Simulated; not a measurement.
# Mo2Rh6, LDA with spin-orbit coupling: a self-consistent calculation at fixed positions

Program: an electronic-structure code (development build), plane waves with its own PAW datasets. The cell matches entry 1523677 of the Crystallography Open Database, at 0.985 times its volume per atom.

## Input

Lengths are in Å, energies in eV and positions fractional. Keys for the starting density, mixing and convergence are left out.

```yaml
crystal:
  lattice:
    - [5.4278509, 0.0, 0.0]
    - [-2.71392545, 4.70065219, 0.0]
    - [0.0, 0.0, 4.32755708]
  atoms:
    - { symbol: Mo, position: [0.3333, 0.6667, 0.25], spin: 2, spin_axis: [0.0, 0.0, 1.0] }
    - { symbol: Mo, position: [0.6666, 0.3333, 0.75], spin: 2, spin_axis: [0.0, 0.0, 1.0] }
    - { symbol: Rh, position: [0.833, 0.666, 0.25], spin: 1, spin_axis: [0.0, 0.0, 1.0] }
    - { symbol: Rh, position: [0.167, 0.833, 0.75], spin: 1, spin_axis: [0.0, 0.0, 1.0] }
    - { symbol: Rh, position: [0.334, 0.167, 0.25], spin: 1, spin_axis: [0.0, 0.0, 1.0] }
    - { symbol: Rh, position: [0.167, 0.334, 0.75], spin: 1, spin_axis: [0.0, 0.0, 1.0] }
    - { symbol: Rh, position: [0.833, 0.167, 0.25], spin: 1, spin_axis: [0.0, 0.0, 1.0] }
    - { symbol: Rh, position: [0.666, 0.833, 0.75], spin: 1, spin_axis: [0.0, 0.0, 1.0] }
kpoints:
  mp_grid: { grid: [4, 4, 4], shift: [0.0, 0.0, 0.5] }
magnetization:
  noncollinear: true
  spin_orbit: true
scf:
  occupations: { method: fermi_dirac }
hamiltonian:
  pseudopotentials: { kind: paw_fr }
  xc: lda
basis:
  ecutwfc: 420
```

## Result

- Free energy: -47372.6756 eV per cell, -5921.5845 eV per atom (its zero depends on the PAW datasets)
- Energy extrapolated to zero smearing: -47372.5822 eV per cell
- Valence electrons: 130
- k-points at the start of the run: 20
- Spin: spinor wavefunctions, with every site's spin moment under 0.01 μB

Electrons near each atom are the smooth valence density's integral over a sphere (radii in Å: Mo 1.40, Rh 1.40). The spheres may overlap, only waves up to 11 Å⁻¹ are summed, and the values aren't ionic charges.

| Atom | Electrons |
|---|---|
| Mo 1 | 12.83 |
| Mo 2 | 12.83 |
| Rh 3 | 16.58 |
| Rh 4 | 16.58 |
| Rh 5 | 16.58 |
| Rh 6 | 16.58 |
| Rh 7 | 16.58 |
| Rh 8 | 16.58 |

Long-wave Fourier components of the smooth valence density, as its integral over the cell times exp(-iG·r), in electrons:

| h k l | d, Å | Re | Im |
|---|---|---|---|
| 1 0 0 | 4.701 | 2.95 | 0.00 |
| 1 -1 0 | 4.701 | 2.95 | 0.00 |
| 0 1 0 | 4.701 | 2.96 | 0.00 |
| 1 0 1 | 3.184 | 5.42 | 0.00 |
| 1 0 -1 | 3.184 | -5.42 | 0.00 |
| 1 -1 1 | 3.184 | -5.42 | 0.00 |
| 1 -1 -1 | 3.184 | 5.42 | 0.00 |
| 0 1 1 | 3.184 | -5.42 | 0.00 |
| 0 1 -1 | 3.184 | 5.42 | 0.00 |
| 2 -1 0 | 2.714 | -5.77 | 0.01 |
| 1 1 0 | 2.714 | -5.77 | 0.00 |
| 1 -2 0 | 2.714 | -5.77 | 0.00 |
| 2 0 0 | 2.350 | -30.5 | 0.00 |
| 2 -2 0 | 2.350 | -30.5 | 0.00 |

This state isn't known to be the ground state.
